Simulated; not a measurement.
# Se2Mg2, r2SCAN: a self-consistent calculation at fixed positions

Program: an electronic-structure code (development build), plane waves with its own PAW datasets. The cell is disordered. It was generated, and needn't be a real material.

## Input

Lengths are in Å, energies in eV and positions fractional. Keys for the starting density, mixing and convergence are left out.

```yaml
crystal:
  lattice:
    - [4.387957, 1.105806, 0.05377]
    - [0.429782, 5.011641, 0.321731]
    - [-0.429893, 0.64902, 3.923733]
  atoms:
    - { symbol: Se, position: [0.799156, 0.219235, 0.240282] }
    - { symbol: Se, position: [0.321637, 0.202582, 0.591584] }
    - { symbol: Mg, position: [0.7558, 0.634708, 0.634686] }
    - { symbol: Mg, position: [0.247812, 0.749382, 0.07982] }
kpoints:
  mp_grid: { grid: [4, 4, 5], shift: [0.5, 0.5, 0.0] }
magnetization:
  spin_polarized: false
scf:
  occupations: { method: fermi_dirac, width: 0.0107 }
  lower_state_search: "off"
hamiltonian:
  pseudopotentials: { kind: paw }
  xc: r2scan
basis:
  ecutwfc: 500
```

## Result

- Free energy: -14809.2011 eV per cell, -3702.3003 eV per atom (its zero depends on the PAW datasets)
- Energy extrapolated to zero smearing: -14809.2010 eV per cell
- Valence electrons: 52
- k-points at the start of the run: 40
- Spin: not polarised

Electrons near each atom are the smooth valence density's integral over a sphere (radii in Å: Se 1.40, Mg 1.40). The spheres may overlap, only waves up to 11 Å⁻¹ are summed, and the values aren't ionic charges.

| Atom | Electrons |
|---|---|
| Se 1 | 15.03 |
| Se 2 | 15.01 |
| Mg 3 | 8.86 |
| Mg 4 | 8.82 |

Long-wave Fourier components of the smooth valence density, as its integral over the cell times exp(-iG·r), in electrons:

| h k l | d, Å | Re | Im |
|---|---|---|---|
| 0 1 0 | 4.618 | 0.99 | -11.5 |
| 1 0 0 | 4.239 | -1.29 | 0.66 |
| 0 0 1 | 3.872 | -8.02 | -3.54 |
| 1 1 0 | 3.859 | 1.82 | -4.38 |
| 0 1 1 | 3.408 | -5.49 | 7.45 |
| 1 0 -1 | 3.070 | -3.06 | 3.90 |
| 1 1 1 | 2.856 | 20.2 | -21.8 |
| 1 -1 0 | 2.693 | -3.32 | -6.71 |
| 1 0 1 | 2.686 | 10.1 | -7.38 |
| 0 1 -1 | 2.662 | 5.70 | 13.5 |
| 1 1 -1 | 2.625 | 16.7 | 23.7 |
| 1 -1 -1 | 2.493 | -26.4 | -10.1 |
| 1 2 0 | 2.408 | 5.49 | 5.31 |
| 0 2 0 | 2.309 | -22.5 | -14.5 |

This state isn't known to be the ground state.
